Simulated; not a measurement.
# C5Y10, r2SCAN: a self-consistent calculation at fixed positions

Program: an electronic-structure code (development build), plane waves with its own PAW datasets. The cell is a slab in vacuum. It was generated, and needn't be a real material.

## Input

Lengths are in Å, energies in eV and positions fractional. Keys for the starting density, mixing and convergence are left out.

```yaml
crystal:
  lattice:
    - [6.455025, 0.0, 0.0]
    - [0.819905, 5.954175, 0.0]
    - [0.0, 0.0, 24.51933659]
  atoms:
    - { symbol: C, position: [0.060123, 0.228868, 0.37630625] }
    - { symbol: C, position: [0.146428, 0.740025, 0.43770924] }
    - { symbol: C, position: [0.241552, 0.207261, 0.5054634] }
    - { symbol: C, position: [0.329704, 0.642504, 0.57791332] }
    - { symbol: C, position: [0.466036, 0.13321, 0.63128177] }
    - { symbol: "Y", position: [0.846464, 0.644284, 0.37595869] }
    - { symbol: "Y", position: [0.963788, 0.060402, 0.44722164] }
    - { symbol: "Y", position: [0.109471, 0.558459, 0.52148036] }
    - { symbol: "Y", position: [0.149884, 0.035844, 0.58718546] }
    - { symbol: "Y", position: [0.276742, 0.522818, 0.65333483] }
    - { symbol: "Y", position: [0.266221, 0.894616, 0.34666517] }
    - { symbol: "Y", position: [0.347385, 0.334342, 0.42146486] }
    - { symbol: "Y", position: [0.443759, 0.828935, 0.49613006] }
    - { symbol: "Y", position: [0.583265, 0.293423, 0.55464533] }
    - { symbol: "Y", position: [0.63836, 0.754766, 0.61795684] }
kpoints:
  mp_grid: { grid: [3, 3, 1], shift: [0.5, 0.5, 0.0] }
magnetization:
  spin_polarized: false
scf:
  occupations: { method: fermi_dirac }
  lower_state_search: "off"
hamiltonian:
  pseudopotentials: { kind: paw }
  xc: r2scan
efield:
  axis: 3
  dipole_correction: true
  amplitude: 0.094
basis:
  ecutwfc: 500
```

## Result

- Free energy: -39850.6190 eV per cell, -2656.7079 eV per atom (its zero depends on the PAW datasets)
- Energy extrapolated to zero smearing: -39850.4480 eV per cell
- Valence electrons: 130
- k-points at the start of the run: 5
- Spin: not polarised

Electrons near each atom are the smooth valence density's integral over a sphere (radii in Å: C 1.06, Y 1.40). The spheres may overlap, only waves up to 11 Å⁻¹ are summed, and the values aren't ionic charges.

| Atom | Electrons |
|---|---|
| C 1 | 3.67 |
| C 2 | 3.81 |
| C 3 | 3.85 |
| C 4 | 4.10 |
| C 5 | 3.56 |
| Y 6 | 8.74 |
| Y 7 | 9.31 |
| Y 8 | 9.39 |
| Y 9 | 9.01 |
| Y 10 | 9.20 |
| Y 11 | 8.89 |
| Y 12 | 9.03 |
| Y 13 | 9.03 |
| Y 14 | 9.00 |
| Y 15 | 8.98 |

Long-wave Fourier components of the smooth valence density, as its integral over the cell times exp(-iG·r), in electrons:

| h k l | d, Å | Re | Im |
|---|---|---|---|
| 0 0 1 | 24.519 | -106 | 2.12 |
| 0 0 2 | 12.260 | 49.8 | -3.74 |
| 0 0 3 | 8.173 | 2.13 | 4.32 |
| 1 0 0 | 6.395 | -2.93 | -32.5 |
| 1 0 1 | 6.188 | 2.60 | 11.8 |
| 1 0 -1 | 6.188 | 1.14 | 39.9 |
| 0 0 4 | 6.130 | -24.4 | -3.67 |
| 0 1 0 | 5.954 | 0.50 | 8.12 |
| 0 1 1 | 5.786 | -0.22 | -10.5 |
| 0 1 -1 | 5.786 | -1.89 | 1.78 |
| 1 0 2 | 5.670 | -0.49 | 8.60 |
| 1 0 -2 | 5.670 | 1.10 | -31.6 |
| 0 1 2 | 5.356 | 2.23 | 2.57 |
| 0 1 -2 | 5.356 | 1.83 | -9.51 |

This state isn't known to be the ground state.
